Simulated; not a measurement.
# Sr2Cu3Mo2O2, BLYP: a self-consistent calculation at fixed positions

Program: an electronic-structure code (development build), plane waves with its own PAW datasets. The cell is a known structure type with other elements put in, then strained and with its atoms displaced. It was generated, and needn't be a real material.

## Input

Lengths are in Å, energies in eV and positions fractional. Keys for the starting density, mixing and convergence are left out.

```yaml
crystal:
  lattice:
    - [0.05902, 3.786503, 0.07248]
    - [3.807141, 0.05902, -0.019158]
    - [1.977598, 1.754344, -8.576465]
  atoms:
    - { symbol: Sr, position: [0.607187, 0.611515, 0.80832] }
    - { symbol: Sr, position: [0.412107, 0.422996, 0.19332] }
    - { symbol: Cu, position: [0.97729, 0.018218, 0.001907] }
    - { symbol: Mo, position: [0.1691, 0.187124, 0.653775] }
    - { symbol: Mo, position: [0.838696, 0.826111, 0.342969] }
    - { symbol: Cu, position: [0.252276, 0.761558, 0.511099] }
    - { symbol: Cu, position: [0.760314, 0.259657, 0.50721] }
    - { symbol: O, position: [0.992452, 0.495664, 0.995429] }
    - { symbol: O, position: [0.500292, 0.987159, 0.001467] }
kpoints:
  mp_grid: { grid: [5, 5, 2], shift: [0.5, 0.0, 0.5] }
magnetization:
  spin_polarized: false
scf:
  occupations: { method: fermi_dirac }
  lower_state_search: "off"
hamiltonian:
  pseudopotentials: { kind: paw }
  xc: blyp
basis:
  ecutwfc: 420
```

## Result

- Free energy: -38084.5589 eV per cell, -4231.6177 eV per atom (its zero depends on the PAW datasets)
- Energy extrapolated to zero smearing: -38084.3625 eV per cell
- Valence electrons: 117
- k-points at the start of the run: 25
- Spin: not polarised

Electrons near each atom are the smooth valence density's integral over a sphere (radii in Å: Sr 1.40, Cu 1.40, Mo 1.40, O 0.95). The spheres may overlap, only waves up to 11 Å⁻¹ are summed, and the values aren't ionic charges.

| Atom | Electrons |
|---|---|
| Sr 1 | 8.38 |
| Sr 2 | 8.35 |
| Cu 3 | 19.72 |
| Mo 4 | 13.14 |
| Mo 5 | 12.92 |
| Cu 6 | 19.55 |
| Cu 7 | 19.59 |
| O 8 | 5.74 |
| O 9 | 5.74 |

Long-wave Fourier components of the smooth valence density, as its integral over the cell times exp(-iG·r), in electrons:

| h k l | d, Å | Re | Im |
|---|---|---|---|
| 0 0 1 | 8.598 | -14.8 | 1.81 |
| 0 0 2 | 4.299 | 42.3 | -4.03 |
| 1 0 0 | 3.725 | 16.3 | 2.80 |
| 0 1 1 | 3.724 | 15.1 | -1.04 |
| 0 1 0 | 3.707 | 14.0 | -0.80 |
| 1 0 1 | 3.665 | 13.4 | 3.04 |
| 1 0 -1 | 3.215 | -0.42 | 2.77 |
| 0 1 2 | 3.187 | 1.66 | -2.29 |
| 0 1 -1 | 3.154 | 1.03 | -0.47 |
| 1 0 2 | 3.102 | 0.95 | 2.19 |
| 0 0 3 | 2.866 | 1.70 | 5.22 |
| 1 1 1 | 2.726 | 0.06 | 1.84 |
| 1 -1 0 | 2.642 | -1.16 | 3.59 |
| 1 1 0 | 2.614 | 27.6 | -3.10 |

This state isn't known to be the ground state.
